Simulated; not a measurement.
# P8Pa6, a composed functional: a self-consistent calculation at fixed positions

Program: an electronic-structure code (development build), plane waves with its own PAW datasets. The cell matches entry 1539336 of the Crystallography Open Database, at 1.031 times its volume per atom.

## Input

Lengths are in Å, energies in eV and positions fractional. Keys for the starting density, mixing and convergence are left out.

```yaml
crystal:
  lattice:
    - [-4.162922, 4.162922, 4.162922]
    - [4.162922, -4.162922, 4.162922]
    - [4.162922, 4.162922, -4.162922]
  atoms:
    - { symbol: P, position: [0.166, 0.166, 0.166] }
    - { symbol: P, position: [0.834, 0.5, 0.0] }
    - { symbol: P, position: [0.5, 0.0, 0.334] }
    - { symbol: P, position: [0.0, 0.834, 0.5] }
    - { symbol: P, position: [0.334, 0.5, 0.0] }
    - { symbol: P, position: [0.666, 0.666, 0.666] }
    - { symbol: P, position: [0.0, 0.334, 0.5] }
    - { symbol: P, position: [0.5, 0.0, 0.834] }
    - { symbol: Pa, position: [0.25, 0.625, 0.375] }
    - { symbol: Pa, position: [0.375, 0.25, 0.625] }
    - { symbol: Pa, position: [0.75, 0.875, 0.125] }
    - { symbol: Pa, position: [0.125, 0.75, 0.875] }
    - { symbol: Pa, position: [0.625, 0.375, 0.25] }
    - { symbol: Pa, position: [0.875, 0.125, 0.75] }
kpoints:
  mp_grid: { grid: [3, 3, 3], shift: [0.5, 0.5, 0.5] }
magnetization:
  spin_polarized: false
scf:
  occupations: { method: methfessel_paxton, width: 0.0619 }
  lower_state_search: "off"
hamiltonian:
  pseudopotentials: { kind: paw }
  xc: { exchange: rpw86, correlation: pbe }
basis:
  ecutwfc: 420
```

## Result

- Free energy: -88643.2615 eV per cell, -6331.6615 eV per atom (its zero depends on the PAW datasets)
- Energy extrapolated to zero smearing: -88643.2603 eV per cell
- Valence electrons: 118
- k-points at the start of the run: 4
- Spin: not polarised

Electrons near each atom are the smooth valence density's integral over a sphere (radii in Å: P 1.39, Pa 1.40). The spheres may overlap, only waves up to 11 Å⁻¹ are summed, and the values aren't ionic charges.

| Atom | Electrons |
|---|---|
| P 1 | 4.78 |
| P 2 | 4.78 |
| P 3 | 4.78 |
| P 4 | 4.78 |
| P 5 | 4.78 |
| P 6 | 4.78 |
| P 7 | 4.78 |
| P 8 | 4.78 |
| Pa 9 | 9.71 |
| Pa 10 | 9.71 |
| Pa 11 | 9.71 |
| Pa 12 | 9.71 |
| Pa 13 | 9.71 |
| Pa 14 | 9.71 |

Long-wave Fourier components of the smooth valence density, as the integral over the cell of the density times exp(-iG·r), in electrons:

| h k l | d, Å | Re | Im |
|---|---|---|---|
| 0 1 1 | 3.399 | 4.44 | 12.1 |
| 0 1 -2 | 3.399 | 4.44 | 12.1 |
| 0 2 -1 | 3.399 | -4.44 | 12.1 |
| 1 0 1 | 3.399 | 4.44 | 12.1 |
| 1 0 -2 | 3.399 | -4.44 | -12.1 |
| 1 1 0 | 3.399 | 4.44 | 12.1 |
| 1 1 -2 | 3.399 | -4.44 | -12.1 |
| 1 -2 0 | 3.399 | 4.44 | 12.1 |
| 1 -2 1 | 3.399 | -4.44 | -12.1 |
| 2 0 -1 | 3.399 | 4.44 | -12.1 |
| 2 -1 0 | 3.399 | -4.44 | 12.1 |
| 2 -1 -1 | 3.399 | -4.44 | 12.1 |
| 0 0 2 | 2.944 | -5.28 | 0.00 |
| 0 2 0 | 2.944 | -5.28 | 0.00 |

This state isn't known to be the ground state.
